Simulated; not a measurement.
# GeCs2F6, r2SCAN: a self-consistent calculation at fixed positions

Program: an electronic-structure code (development build), plane waves with its own PAW datasets. The cell is a known structure type with other elements put in, at an estimated volume, with no exact symmetry. It was generated, and needn't be a real material.

## Input

Lengths are in Å, energies in eV and positions fractional. Keys for the starting density, mixing and convergence are left out.

```yaml
crystal:
  lattice:
    - [-0.07609628, 4.49848629, 4.49755289]
    - [4.53588671, -0.20388612, 4.62534375]
    - [4.54234361, 4.63273404, -0.21034402]
  atoms:
    - { symbol: Ge, position: [0.007556, 0.989581, 0.033223] }
    - { symbol: Cs, position: [0.238801, 0.239181, 0.238559] }
    - { symbol: Cs, position: [0.748129, 0.751244, 0.754555] }
    - { symbol: F, position: [0.783837, 0.221616, 0.208025] }
    - { symbol: F, position: [0.188617, 0.788439, 0.239642] }
    - { symbol: F, position: [0.164045, 0.806236, 0.812638] }
    - { symbol: F, position: [0.802891, 0.214088, 0.79407] }
    - { symbol: F, position: [0.180055, 0.194541, 0.812088] }
    - { symbol: F, position: [0.78887, 0.780346, 0.220124] }
kpoints:
  mp_grid: { grid: [4, 4, 4], shift: [0.5, 0.5, 0.0] }
magnetization:
  spin_polarized: false
scf:
  occupations: { method: fermi_dirac }
  lower_state_search: "off"
hamiltonian:
  pseudopotentials: { kind: paw }
  xc: r2scan
basis:
  ecutwfc: 500
```

## Result

- Free energy: -20541.6326 eV per cell, -2282.4036 eV per atom (its zero depends on the PAW datasets)
- Energy extrapolated to zero smearing: -20541.6326 eV per cell
- Valence electrons: 74
- k-points at the start of the run: 32
- Spin: not polarised

Electrons near each atom are the smooth valence density's integral over a sphere (radii in Å: Ge 1.40, Cs 1.40, F 0.96). The spheres may overlap, only waves up to 11 Å⁻¹ are summed, and the values aren't ionic charges.

| Atom | Electrons |
|---|---|
| Ge 1 | 14.13 |
| Cs 2 | 6.67 |
| Cs 3 | 6.66 |
| F 4 | 6.71 |
| F 5 | 6.73 |
| F 6 | 6.73 |
| F 7 | 6.70 |
| F 8 | 6.76 |
| F 9 | 6.69 |

Long-wave Fourier components of the smooth valence density, as the integral over the cell of the density times exp(-iG·r), in electrons:

| h k l | d, Å | Re | Im |
|---|---|---|---|
| 0 0 1 | 5.484 | 22.4 | -3.23 |
| 0 1 0 | 5.473 | 22.3 | 0.67 |
| 1 0 0 | 5.282 | 25.8 | 0.97 |
| 1 1 1 | 5.166 | 20.8 | -2.13 |
| 1 0 1 | 4.658 | 14.6 | -1.40 |
| 1 1 0 | 4.657 | 15.6 | -1.21 |
| 0 1 1 | 4.576 | 15.5 | -2.27 |
| 0 1 -1 | 3.420 | 8.31 | -0.36 |
| 1 0 -1 | 3.295 | 10.4 | -0.62 |
| 1 -1 0 | 3.291 | 9.84 | -3.43 |
| 1 1 2 | 3.239 | 7.36 | -0.79 |
| 1 2 1 | 3.234 | 8.31 | -2.14 |
| 2 1 1 | 3.180 | 9.19 | -0.40 |
| 1 1 -1 | 2.872 | 5.91 | 0.40 |

This state isn't known to be the ground state.
